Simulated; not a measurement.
# B2Te2Al, r2SCAN: a self-consistent calculation at fixed positions

Program: an electronic-structure code (development build), plane waves with its own PAW datasets. The cell is a known structure type with other elements put in, at an estimated volume. It was generated, and needn't be a real material.

## Input

Lengths are in Å, energies in eV and positions fractional. Keys for the starting density, mixing and convergence are left out.

```yaml
crystal:
  lattice:
    - [0.0, 0.0, 3.996325]
    - [4.248898, -2.849038, 1.998163]
    - [4.248898, 2.849038, -1.998163]
  atoms:
    - { symbol: B, position: [0.79, 0.71, 0.29] }
    - { symbol: B, position: [0.21, 0.29, 0.71] }
    - { symbol: Te, position: [0.5, 0.71218, 0.71218] }
    - { symbol: Te, position: [0.5, 0.28782, 0.28782] }
    - { symbol: Al, position: [0.0, 0.0, 0.0] }
kpoints:
  mp_grid: { grid: [6, 4, 4], shift: [0.5, 0.5, 0.5] }
magnetization:
  spin_polarized: false
scf:
  occupations: { method: cold, width: 0.0155 }
  lower_state_search: "off"
hamiltonian:
  pseudopotentials: { kind: paw }
  xc: r2scan
basis:
  ecutwfc: 500
```

## Result

- Free energy: -14836.3922 eV per cell, -2967.2784 eV per atom (its zero depends on the PAW datasets)
- Energy extrapolated to zero smearing: -14836.3922 eV per cell
- Valence electrons: 41
- k-points at the start of the run: 30
- Spin: not polarised

Electrons near each atom are the smooth valence density's integral over a sphere (radii in Å: B 1.15, Te 1.40, Al 1.40). The spheres may overlap, only waves up to 11 Å⁻¹ are summed, and the values aren't ionic charges.

| Atom | Electrons |
|---|---|
| B 1 | 2.18 |
| B 2 | 2.18 |
| Te 3 | 13.94 |
| Te 4 | 13.94 |
| Al 5 | 1.76 |

Long-wave Fourier components of the smooth valence density, as its integral over the cell times exp(-iG·r), in electrons:

| h k l | d, Å | Re | Im |
|---|---|---|---|
| 0 1 0 | 4.733 | -5.45 | 0.00 |
| 0 0 1 | 4.733 | -5.45 | 0.00 |
| 0 1 1 | 4.249 | -16.0 | 0.00 |
| 1 0 -1 | 3.616 | 2.58 | 0.00 |
| 1 1 0 | 3.616 | 2.58 | 0.00 |
| 1 0 0 | 3.272 | -18.8 | 0.00 |
| 1 1 -1 | 3.272 | -18.8 | 0.00 |
| 0 1 -1 | 2.849 | 16.1 | 0.00 |
| 1 2 0 | 2.592 | 15.0 | 0.00 |
| 1 0 -2 | 2.592 | 15.0 | 0.00 |
| 1 1 1 | 2.592 | 15.0 | 0.00 |
| 1 -1 -1 | 2.592 | 15.0 | 0.00 |
| 0 1 2 | 2.537 | 10.1 | 0.00 |
| 0 2 1 | 2.537 | 10.1 | 0.00 |

This state isn't known to be the ground state.
